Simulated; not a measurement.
# Ga2CaTi2, r2SCAN with spin-orbit coupling: a self-consistent calculation at fixed positions

Program: an electronic-structure code (development build), plane waves with its own PAW datasets. The cell is a known structure type with other elements put in, at an estimated volume. It was generated, and needn't be a real material.

## Input

Lengths are in Å, energies in eV and positions fractional. Keys for the starting density, mixing and convergence are left out.

```yaml
crystal:
  lattice:
    - [0.0, 4.198216, 0.0]
    - [4.198216, 0.0, 0.0]
    - [2.099108, 2.099108, -5.404786]
  atoms:
    - { symbol: Ga, position: [0.38767, 0.38767, 0.22466] }
    - { symbol: Ga, position: [0.61233, 0.61233, 0.77534] }
    - { symbol: Ca, position: [0.0, 0.0, 0.0] }
    - { symbol: Ti, position: [0.75, 0.25, 0.5], spin: 1, spin_axis: [0.0, 1.0, 0.0] }
    - { symbol: Ti, position: [0.25, 0.75, 0.5], spin: 1, spin_axis: [0.0, 1.0, 0.0] }
kpoints:
  mp_grid: { grid: [5, 5, 4], shift: [0.0, 0.0, 0.0] }
magnetization:
  noncollinear: true
  spin_orbit: true
scf:
  occupations: { method: fermi_dirac, width: 0.0141 }
hamiltonian:
  pseudopotentials: { kind: paw_fr }
  xc: r2scan
basis:
  ecutwfc: 500
```

## Result

- Free energy: -14404.8844 eV per cell, -2880.9769 eV per atom (its zero depends on the PAW datasets)
- Energy extrapolated to zero smearing: -14404.8829 eV per cell
- Valence electrons: 60
- k-points at the start of the run: 51
- Spin: spinor wavefunctions
- Total spin moment of the cell: about (0.0, 1.9, 0.0) μB

Electrons near each atom are the smooth valence density's integral over a sphere (radii in Å: Ga 1.40, Ca 1.40, Ti 1.40). The spheres may overlap, only waves up to 11 Å⁻¹ are summed, and the values aren't ionic charges. The spin moments are the program's own, under a smooth weight round each atom that overlaps its neighbours', so an atom can show some of a neighbour's spin and they needn't add up to the total.

| Atom | Electrons | Spin moment (x, y, z), μB |
|---|---|---|
| Ga 1 | 12.46 | 0.00, 0.03, 0.00 |
| Ga 2 | 12.46 | 0.00, 0.03, 0.00 |
| Ca 3 | 8.50 | 0.00, 0.01, 0.00 |
| Ti 4 | 10.98 | 0.00, 0.65, 0.00 |
| Ti 5 | 10.98 | 0.00, 0.65, 0.00 |

Long-wave Fourier components of the smooth valence density, as its integral over the cell times exp(-iG·r), in electrons:

| h k l | d, Å | Re | Im |
|---|---|---|---|
| 0 0 1 | 5.405 | -8.46 | 0.00 |
| 0 1 0 | 3.913 | -8.97 | 0.00 |
| 0 1 1 | 3.913 | -8.97 | 0.00 |
| 1 0 0 | 3.913 | -8.97 | 0.00 |
| 1 0 1 | 3.913 | -8.97 | 0.00 |
| 1 1 1 | 2.969 | 9.38 | 0.00 |
| 1 -1 0 | 2.969 | 9.37 | 0.00 |
| 0 1 2 | 2.734 | 14.2 | 0.00 |
| 0 1 -1 | 2.734 | 14.2 | 0.00 |
| 1 0 2 | 2.734 | 14.2 | 0.00 |
| 1 0 -1 | 2.734 | 14.2 | 0.00 |
| 0 0 2 | 2.702 | 2.03 | 0.00 |
| 1 1 0 | 2.602 | 20.3 | 0.00 |
| 1 1 2 | 2.602 | 20.3 | 0.00 |

This state isn't known to be the ground state.
